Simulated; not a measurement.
# Si2LuPt2, a composed functional: a self-consistent calculation at fixed positions

Program: an electronic-structure code (development build), plane waves with its own PAW datasets. The cell is disordered. It was generated, and needn't be a real material.

## Input

Lengths are in Å, energies in eV and positions fractional. Keys for the starting density, mixing and convergence are left out.

```yaml
crystal:
  lattice:
    - [5.09117, -0.243776, -0.062209]
    - [0.300825, 4.257432, 0.659325]
    - [-0.408348, 0.658568, 3.983652]
  atoms:
    - { symbol: Si, position: [0.357474, 0.697056, 0.396276] }
    - { symbol: Si, position: [0.557119, 0.533104, 0.977222] }
    - { symbol: Lu, position: [0.275015, 0.09883, 0.758496] }
    - { symbol: Pt, position: [0.77001, 0.393814, 0.552386] }
    - { symbol: Pt, position: [0.88805, 0.982486, 0.242334] }
kpoints:
  mp_grid: { grid: [4, 5, 5], shift: [0.5, 0.0, 0.0] }
magnetization:
  spin_polarized: false
scf:
  occupations: { method: fermi_dirac, width: 0.0798 }
  lower_state_search: "off"
hamiltonian:
  pseudopotentials: { kind: paw }
  xc:
    exchange: { pbe: { weight: 1.0, kappa: 0.886, mu: 0.2089 } }
    correlation: pbesol
basis:
  ecutwfc: 420
```

## Result

- Free energy: -41056.3209 eV per cell, -8211.2642 eV per atom (its zero depends on the PAW datasets)
- Energy extrapolated to zero smearing: -41056.2948 eV per cell
- Valence electrons: 69
- k-points at the start of the run: 50
- Spin: not polarised

Electrons near each atom are the smooth valence density's integral over a sphere (radii in Å: Si 1.40, Lu 1.40, Pt 1.40). The spheres may overlap, only waves up to 11 Å⁻¹ are summed, and the values aren't ionic charges.

| Atom | Electrons |
|---|---|
| Si 1 | 3.94 |
| Si 2 | 4.01 |
| Lu 3 | 23.31 |
| Pt 4 | 17.46 |
| Pt 5 | 17.09 |

Long-wave Fourier components of the smooth valence density, as its integral over the cell times exp(-iG·r), in electrons:

| h k l | d, Å | Re | Im |
|---|---|---|---|
| 1 0 0 | 5.051 | 5.89 | 2.12 |
| 0 1 0 | 4.108 | 16.5 | -16.2 |
| 0 0 1 | 3.833 | -10.3 | 9.78 |
| 0 1 1 | 3.367 | 24.3 | 5.77 |
| 1 1 0 | 3.286 | 3.88 | -15.6 |
| 1 0 -1 | 3.270 | -22.5 | 0.69 |
| 1 -1 0 | 3.097 | 9.66 | -16.4 |
| 1 -1 -1 | 2.893 | -14.6 | 8.83 |
| 1 0 1 | 2.875 | 18.0 | -19.4 |
| 1 1 1 | 2.718 | 16.1 | -9.35 |
| 2 0 0 | 2.526 | -21.4 | 16.1 |
| 0 1 -1 | 2.452 | -4.42 | 3.09 |
| 1 1 -1 | 2.318 | -22.4 | 20.6 |
| 2 0 -1 | 2.251 | 3.98 | 15.4 |

This state isn't known to be the ground state.
